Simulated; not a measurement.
# Br8Tl2, PBEsol: a self-consistent calculation at fixed positions

Program: an electronic-structure code (development build), plane waves with its own PAW datasets. The cell is a crystal's, with a point defect. It was generated, and needn't be a real material.

## Input

Lengths are in Å, energies in eV and positions fractional. Keys for the starting density, mixing and convergence are left out.

```yaml
crystal:
  lattice:
    - [3.653498, 6.505656, -0.150717]
    - [-3.95712, 6.680952, -0.087396]
    - [-0.054292, -0.117872, 6.55572]
  atoms:
    - { symbol: Br, position: [0.164945, 0.68441, 0.268899] }
    - { symbol: Br, position: [0.308674, 0.841051, 0.776602] }
    - { symbol: Br, position: [0.156257, 0.169331, 0.264937] }
    - { symbol: Br, position: [0.850837, 0.310296, 0.773348] }
    - { symbol: Br, position: [0.67916, 0.15823, 0.268954] }
    - { symbol: Br, position: [0.840689, 0.836422, 0.756638] }
    - { symbol: Br, position: [0.993886, 0.994076, 0.991558] }
    - { symbol: Tl, position: [0.994682, 0.006426, 0.502785] }
    - { symbol: Br, position: [0.334894, 0.327145, 0.741375] }
    - { symbol: Tl, position: [0.675011, 0.661912, 0.248158] }
kpoints:
  mp_grid: { grid: [3, 3, 3], shift: [0.5, 0.0, 0.5] }
magnetization:
  spin_polarized: false
scf:
  occupations: { method: fermi_dirac, width: 0.0238 }
  lower_state_search: "off"
hamiltonian:
  pseudopotentials: { kind: paw }
  xc: pbesol
basis:
  ecutwfc: 420
```

## Result

- Free energy: -44481.8826 eV per cell, -4448.1883 eV per atom (its zero depends on the PAW datasets)
- Energy extrapolated to zero smearing: -44481.8736 eV per cell
- Valence electrons: 82
- k-points at the start of the run: 14
- Spin: not polarised

Electrons near each atom are the smooth valence density's integral over a sphere (radii in Å: Br 1.40, Tl 1.40). The spheres may overlap, only waves up to 11 Å⁻¹ are summed, and the values aren't ionic charges.

| Atom | Electrons |
|---|---|
| Br 1 | 6.01 |
| Br 2 | 6.03 |
| Br 3 | 5.98 |
| Br 4 | 6.02 |
| Br 5 | 6.04 |
| Br 6 | 6.01 |
| Br 7 | 6.07 |
| Tl 8 | 11.38 |
| Br 9 | 5.88 |
| Tl 10 | 11.05 |

Long-wave Fourier components of the smooth valence density, as its integral over the cell times exp(-iG·r), in electrons:

| h k l | d, Å | Re | Im |
|---|---|---|---|
| 0 1 0 | 6.722 | 15.9 | 3.56 |
| 1 1 0 | 6.585 | 15.5 | -3.76 |
| 0 0 1 | 6.552 | -5.48 | -4.49 |
| 1 0 0 | 6.456 | 16.7 | 4.65 |
| 1 1 -1 | 4.732 | 0.63 | -4.39 |
| 0 1 -1 | 4.699 | -9.99 | -1.91 |
| 0 1 1 | 4.685 | 0.17 | 4.79 |
| 1 0 -1 | 4.677 | -10.5 | -2.29 |
| 1 1 1 | 4.562 | -9.69 | 1.28 |
| 1 0 1 | 4.524 | 0.57 | 3.30 |
| 1 2 0 | 3.881 | 17.0 | 1.07 |
| 1 -1 0 | 3.802 | 16.9 | 0.20 |
| 2 1 0 | 3.728 | 16.6 | -1.15 |
| 1 2 -1 | 3.373 | -4.92 | 4.62 |

This state isn't known to be the ground state.
